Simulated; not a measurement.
# Cu4S8Y4, PBE: a self-consistent calculation at fixed positions

Program: an electronic-structure code (development build), plane waves with its own PAW datasets. The cell is a slab in vacuum. It was generated, and needn't be a real material.

## Input

Lengths are in Å, energies in eV and positions fractional. Keys for the starting density, mixing and convergence are left out.

```yaml
crystal:
  lattice:
    - [6.341213, 0.0, 0.0]
    - [0.593659, 14.192258, 0.0]
    - [0.0, 0.0, 20.59213176]
  atoms:
    - { symbol: Cu, position: [0.356085, 0.446717, 0.4237735], spin: 1.0 }
    - { symbol: Cu, position: [0.93619, 0.048223, 0.42641416], spin: 1.0 }
    - { symbol: Cu, position: [0.106367, 0.902835, 0.5183251], spin: 1.0 }
    - { symbol: Cu, position: [0.626687, 0.510445, 0.5297287], spin: 1.0 }
    - { symbol: S, position: [0.795207, 0.448722, 0.42890113] }
    - { symbol: S, position: [0.272324, 0.016947, 0.43004142] }
    - { symbol: S, position: [0.767486, 0.90965, 0.49970724] }
    - { symbol: S, position: [0.282886, 0.479739, 0.52056908] }
    - { symbol: "Y", position: [0.498774, 0.073336, 0.55080791] }
    - { symbol: "Y", position: [0.980822, 0.33058, 0.47708594] }
    - { symbol: "Y", position: [0.036592, 0.609219, 0.45687768] }
    - { symbol: "Y", position: [0.500533, 0.861823, 0.41277902] }
    - { symbol: S, position: [0.278449, 0.24045, 0.58722098] }
    - { symbol: S, position: [0.749198, 0.186196, 0.46196506] }
    - { symbol: S, position: [0.31504, 0.745259, 0.47172849] }
    - { symbol: S, position: [0.802059, 0.652872, 0.55664401] }
kpoints:
  mp_grid: { grid: [3, 2, 1], shift: [0.0, 0.5, 0.0] }
magnetization:
  spin_polarized: true
scf:
  occupations: { method: cold, width: 0.0433 }
hamiltonian:
  pseudopotentials: { kind: paw }
  xc: pbe
efield:
  axis: 3
  dipole_correction: true
  amplitude: -0.046
basis:
  ecutwfc: 420
```

## Result

- Free energy: -49119.2700 eV per cell, -3069.9544 eV per atom (its zero depends on the PAW datasets)
- Energy extrapolated to zero smearing: -49119.2700 eV per cell
- Valence electrons: 168
- k-points at the start of the run: 3
- Spin: collinear, with every site's spin moment under 0.01 μB

Electrons near each atom are the smooth valence density's integral over a sphere (radii in Å: Cu 1.40, S 1.32, Y 1.40). The spheres may overlap, only waves up to 11 Å⁻¹ are summed, and the values aren't ionic charges.

| Atom | Electrons |
|---|---|
| Cu 1 | 18.41 |
| Cu 2 | 18.44 |
| Cu 3 | 18.28 |
| Cu 4 | 18.39 |
| S 5 | 5.51 |
| S 6 | 5.37 |
| S 7 | 5.37 |
| S 8 | 5.43 |
| Y 9 | 8.62 |
| Y 10 | 8.99 |
| Y 11 | 8.86 |
| Y 12 | 9.01 |
| S 13 | 5.10 |
| S 14 | 5.30 |
| S 15 | 5.35 |
| S 16 | 5.18 |

Long-wave Fourier components of the smooth valence density, as its integral over the cell times exp(-iG·r), in electrons:

| h k l | d, Å | Re | Im |
|---|---|---|---|
| 0 0 1 | 20.592 | -156 | -19.4 |
| 0 1 0 | 14.192 | -1.93 | 0.12 |
| 0 1 1 | 11.686 | 1.59 | -3.02 |
| 0 1 -1 | 11.686 | 3.27 | 0.48 |
| 0 0 2 | 10.296 | 124 | 32.9 |
| 0 1 2 | 8.334 | -1.14 | 7.14 |
| 0 1 -2 | 8.334 | -6.15 | 1.45 |
| 0 2 0 | 7.096 | 54.0 | 14.0 |
| 0 0 3 | 6.864 | -80.3 | -36.6 |
| 0 2 1 | 6.709 | -43.9 | -25.1 |
| 0 2 -1 | 6.709 | -56.7 | -1.76 |
| 1 0 0 | 6.336 | 5.69 | -6.29 |
| 0 1 3 | 6.179 | -0.29 | -11.0 |
| 0 1 -3 | 6.179 | 10.0 | -5.22 |

This state isn't known to be the ground state.
